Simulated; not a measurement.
# Fe4Cr4P4, PBE +U: a self-consistent calculation at fixed positions

Program: an electronic-structure code (development build), plane waves with its own PAW datasets. The cell is a slab in vacuum. It was generated, and needn't be a real material.

## Input

Lengths are in Å, energies in eV and positions fractional. Keys for the starting density, mixing and convergence are left out.

```yaml
crystal:
  lattice:
    - [5.82394, 0.0, 0.0]
    - [-0.072232, -6.637882, 0.0]
    - [0.0, 0.0, 18.86677662]
  atoms:
    - { symbol: Fe, position: [0.155239, 0.556162, 0.54744481], spin: 4.0 }
    - { symbol: Fe, position: [0.353164, 0.061863, 0.45368659], spin: 4.0 }
    - { symbol: Fe, position: [0.650594, 0.934292, 0.54947259], spin: -4.0 }
    - { symbol: Fe, position: [0.850425, 0.437096, 0.45109748], spin: 4.0 }
    - { symbol: Cr, position: [0.021665, 0.165625, 0.54566395], spin: -3.0 }
    - { symbol: Cr, position: [0.469341, 0.669248, 0.45190335], spin: 3.0 }
    - { symbol: Cr, position: [0.523539, 0.327354, 0.54571318], spin: -3.0 }
    - { symbol: Cr, position: [0.978512, 0.82799, 0.45212566], spin: 3.0 }
    - { symbol: P, position: [0.764188, 0.624806, 0.54708038] }
    - { symbol: P, position: [0.738003, 0.123663, 0.45052741] }
    - { symbol: P, position: [0.264102, 0.861402, 0.5459077] }
    - { symbol: P, position: [0.232031, 0.370732, 0.45106651] }
kpoints:
  mp_grid: { grid: [3, 3, 1], shift: [0.0, 0.5, 0.0] }
magnetization:
  spin_polarized: true
scf:
  occupations: { method: fermi_dirac, width: 0.0232 }
hamiltonian:
  pseudopotentials: { kind: paw }
  xc: pbe
  hubbard:
    sites:
      - { species: Cr, l: d, u_eff: 2.36 }
      - { species: Fe, l: d, u_eff: 6.77 }
    projectors: all-electron-ortho-atomic
efield:
  axis: 3
  dipole_correction: true
  amplitude: -0.114
basis:
  ecutwfc: 420
```

## Result

- Free energy: -34432.0552 eV per cell, -2869.3379 eV per atom (its zero depends on the PAW datasets)
- Energy extrapolated to zero smearing: -34432.0498 eV per cell
- Valence electrons: 140
- k-points at the start of the run: 5
- Spin: collinear
- Total spin moment of the cell: about -0.2 μB

Electrons near each atom are the smooth valence density's integral over a sphere (radii in Å: Fe 1.40, Cr 1.40, P 1.39). The spheres may overlap, only waves up to 11 Å⁻¹ are summed, and the values aren't ionic charges. The spin moments are the program's own, from other spheres that don't overlap.

| Atom | Electrons | Spin moment, μB |
|---|---|---|
| Fe 1 | 16.03 | 2.54 |
| Fe 2 | 16.01 | 2.59 |
| Fe 3 | 15.93 | -2.60 |
| Fe 4 | 15.98 | -2.61 |
| Cr 5 | 13.30 | -3.52 |
| Cr 6 | 13.31 | -3.46 |
| Cr 7 | 13.31 | 3.44 |
| Cr 8 | 13.31 | 3.46 |
| P 9 | 5.03 | -0.01 |
| P 10 | 5.03 | -0.01 |
| P 11 | 5.13 | -0.01 |
| P 12 | 5.08 | 0.00 |

Long-wave Fourier components of the smooth valence density, as its integral over the cell times exp(-iG·r), in electrons:

| h k l | d, Å | Re | Im |
|---|---|---|---|
| 0 0 1 | 18.867 | -132 | -0.34 |
| 0 0 2 | 9.433 | 110 | 0.58 |
| 0 1 0 | 6.638 | -0.15 | 0.04 |
| 0 0 3 | 6.289 | -78.2 | -0.62 |
| 0 1 1 | 6.262 | 2.75 | 0.37 |
| 0 1 -1 | 6.262 | -2.51 | -0.28 |
| 1 0 0 | 5.824 | -0.26 | -0.64 |
| 1 0 1 | 5.564 | 0.14 | 0.39 |
| 1 0 -1 | 5.564 | 0.37 | 1.05 |
| 0 1 2 | 5.429 | -5.21 | -0.83 |
| 0 1 -2 | 5.429 | 5.13 | 0.28 |
| 1 0 2 | 4.955 | -0.02 | -0.35 |
| 1 0 -2 | 4.955 | -0.44 | -1.49 |
| 0 0 4 | 4.717 | 42.7 | 0.47 |

This state isn't known to be the ground state.
